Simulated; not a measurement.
# Cd5C5N10, PBE: a self-consistent calculation at fixed positions

Program: an electronic-structure code (development build), plane waves with its own PAW datasets. The cell is a slab in vacuum. It was generated, and needn't be a real material.

## Input

Lengths are in Å, energies in eV and positions fractional. Keys for the starting density, mixing and convergence are left out.

```yaml
crystal:
  lattice:
    - [6.238803, 0.0, 0.0]
    - [-0.05172, 3.550399, 0.0]
    - [0.0, 0.0, 25.36453723]
  atoms:
    - { symbol: Cd, position: [0.050184, 0.91692, 0.28605276] }
    - { symbol: Cd, position: [0.371516, 0.433313, 0.37502334] }
    - { symbol: Cd, position: [0.667386, 0.949722, 0.47099016] }
    - { symbol: Cd, position: [0.971152, 0.464322, 0.55783908] }
    - { symbol: Cd, position: [0.292111, 0.953686, 0.64944596] }
    - { symbol: C, position: [0.540928, 0.92425, 0.28465789] }
    - { symbol: C, position: [0.866922, 0.431008, 0.37786567] }
    - { symbol: C, position: [0.175028, 0.938445, 0.46955409] }
    - { symbol: C, position: [0.485638, 0.46893, 0.56023253] }
    - { symbol: C, position: [0.797583, 0.976766, 0.65188763] }
    - { symbol: "N", position: [0.002066, 0.424395, 0.34556111] }
    - { symbol: "N", position: [0.308083, 0.935348, 0.43854883] }
    - { symbol: "N", position: [0.630698, 0.441678, 0.5295762] }
    - { symbol: "N", position: [0.94098, 0.97353, 0.62137947] }
    - { symbol: "N", position: [0.251208, 0.462088, 0.71534211] }
    - { symbol: "N", position: [0.407813, 0.9281, 0.31556671] }
    - { symbol: "N", position: [0.722228, 0.439102, 0.40683431] }
    - { symbol: "N", position: [0.01789, 0.962396, 0.49979222] }
    - { symbol: "N", position: [0.345417, 0.454968, 0.59078364] }
    - { symbol: "N", position: [0.65598, 0.960261, 0.68271316] }
kpoints:
  mp_grid: { grid: [3, 5, 1], shift: [0.5, 0.5, 0.0] }
magnetization:
  spin_polarized: false
scf:
  occupations: { method: fermi_dirac }
hamiltonian:
  pseudopotentials: { kind: paw }
  xc: pbe
basis:
  ecutwfc: 420
efield:
  axis: 3
  dipole_correction: true
```

## Result

- Free energy: -46353.5265 eV per cell, -2317.6763 eV per atom (its zero depends on the PAW datasets)
- Energy extrapolated to zero smearing: -46353.3378 eV per cell
- Valence electrons: 170
- k-points at the start of the run: 8
- Spin: not polarised

Electrons near each atom are the smooth valence density's integral over a sphere (radii in Å: Cd 1.40, C 1.06, N 1.02). The spheres may overlap, only waves up to 11 Å⁻¹ are summed, and the values aren't ionic charges.

| Atom | Electrons |
|---|---|
| Cd 1 | 18.60 |
| Cd 2 | 18.64 |
| Cd 3 | 18.70 |
| Cd 4 | 18.73 |
| Cd 5 | 18.66 |
| C 6 | 4.54 |
| C 7 | 5.68 |
| C 8 | 5.50 |
| C 9 | 5.58 |
| C 10 | 5.59 |
| N 11 | 5.45 |
| N 12 | 5.52 |
| N 13 | 5.45 |
| N 14 | 5.41 |
| N 15 | 4.16 |
| N 16 | 5.48 |
| N 17 | 5.47 |
| N 18 | 5.32 |
| N 19 | 5.46 |
| N 20 | 5.25 |

Long-wave Fourier components of the smooth valence density, as the integral over the cell of the density times exp(-iG·r), in electrons:

| h k l | d, Å | Re | Im |
|---|---|---|---|
| 0 0 1 | 25.364 | -116 | -13.4 |
| 0 0 2 | 12.682 | 15.3 | 3.31 |
| 0 0 3 | 8.455 | 32.2 | 13.8 |
| 0 0 4 | 6.341 | -11.1 | -9.67 |
| 1 0 0 | 6.238 | 5.66 | -15.8 |
| 1 0 1 | 6.058 | 0.17 | -1.99 |
| 1 0 -1 | 6.058 | -0.55 | 4.88 |
| 1 0 2 | 5.598 | -7.38 | 13.3 |
| 1 0 -2 | 5.598 | -2.86 | 36.3 |
| 0 0 5 | 5.073 | -16.3 | -8.31 |
| 1 0 3 | 5.020 | 1.36 | -3.69 |
| 1 0 -3 | 5.020 | -7.08 | -65.9 |
| 1 0 4 | 4.447 | 10.6 | -6.19 |
| 1 0 -4 | 4.447 | 17.3 | 53.3 |

This state isn't known to be the ground state.
